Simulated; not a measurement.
# NBrSr2, a composed functional: a self-consistent calculation at fixed positions

Program: an electronic-structure code (development build), plane waves with its own PAW datasets. The cell is a known structure type with other elements put in, at an estimated volume. It was generated, and needn't be a real material.

## Input

Lengths are in Å, energies in eV and positions fractional. Keys for the starting density, mixing and convergence are left out.

```yaml
crystal:
  lattice:
    - [1.998793, 3.462005, 0.0]
    - [-1.998793, 3.462005, 0.0]
    - [0.0, -2.308003, 7.161134]
  atoms:
    - { symbol: "N", position: [0.5, 0.5, 0.5] }
    - { symbol: Br, position: [0.0, 0.0, 0.0] }
    - { symbol: Sr, position: [0.2308, 0.2308, 0.6924] }
    - { symbol: Sr, position: [0.7692, 0.7692, 0.3076] }
kpoints:
  mp_grid: { grid: [5, 5, 3], shift: [0.5, 0.5, 0.5] }
magnetization:
  spin_polarized: false
scf:
  occupations: { method: fermi_dirac, width: 0.0103 }
  lower_state_search: "off"
hamiltonian:
  pseudopotentials: { kind: paw }
  xc: { exchange: r2scan, correlation: pbe }
basis:
  ecutwfc: 500
```

## Result

- Free energy: -10292.8260 eV per cell, -2573.2065 eV per atom (its zero depends on the PAW datasets)
- Energy extrapolated to zero smearing: -10292.8260 eV per cell
- Valence electrons: 32
- k-points at the start of the run: 24
- Spin: not polarised

Electrons near each atom are the smooth valence density's integral over a sphere (radii in Å: N 1.02, Br 1.40, Sr 1.40). The spheres may overlap, only waves up to 11 Å⁻¹ are summed, and the values aren't ionic charges.

| Atom | Electrons |
|---|---|
| N 1 | 4.67 |
| Br 2 | 6.20 |
| Sr 3 | 8.08 |
| Sr 4 | 8.08 |

Long-wave Fourier components of the smooth valence density, as its integral over the cell times exp(-iG·r), in electrons:

| h k l | d, Å | Re | Im |
|---|---|---|---|
| 0 0 1 | 7.161 | -4.96 | 0.00 |
| 0 0 2 | 3.581 | -0.41 | 0.00 |
| 1 1 -1 | 3.418 | 0.83 | 0.00 |
| 0 1 0 | 3.418 | 0.83 | 0.00 |
| 1 0 0 | 3.418 | 0.83 | 0.00 |
| 0 1 -1 | 3.295 | -2.74 | 0.00 |
| 1 1 0 | 3.295 | -2.74 | 0.00 |
| 1 0 -1 | 3.295 | -2.74 | 0.00 |
| 0 1 1 | 2.910 | 14.2 | 0.00 |
| 1 0 1 | 2.910 | 14.2 | 0.00 |
| 1 1 -2 | 2.910 | 14.2 | 0.00 |
| 0 1 -2 | 2.696 | 3.75 | 0.00 |
| 1 0 -2 | 2.696 | 3.75 | 0.00 |
| 1 1 1 | 2.696 | 3.75 | 0.00 |

This state isn't known to be the ground state.
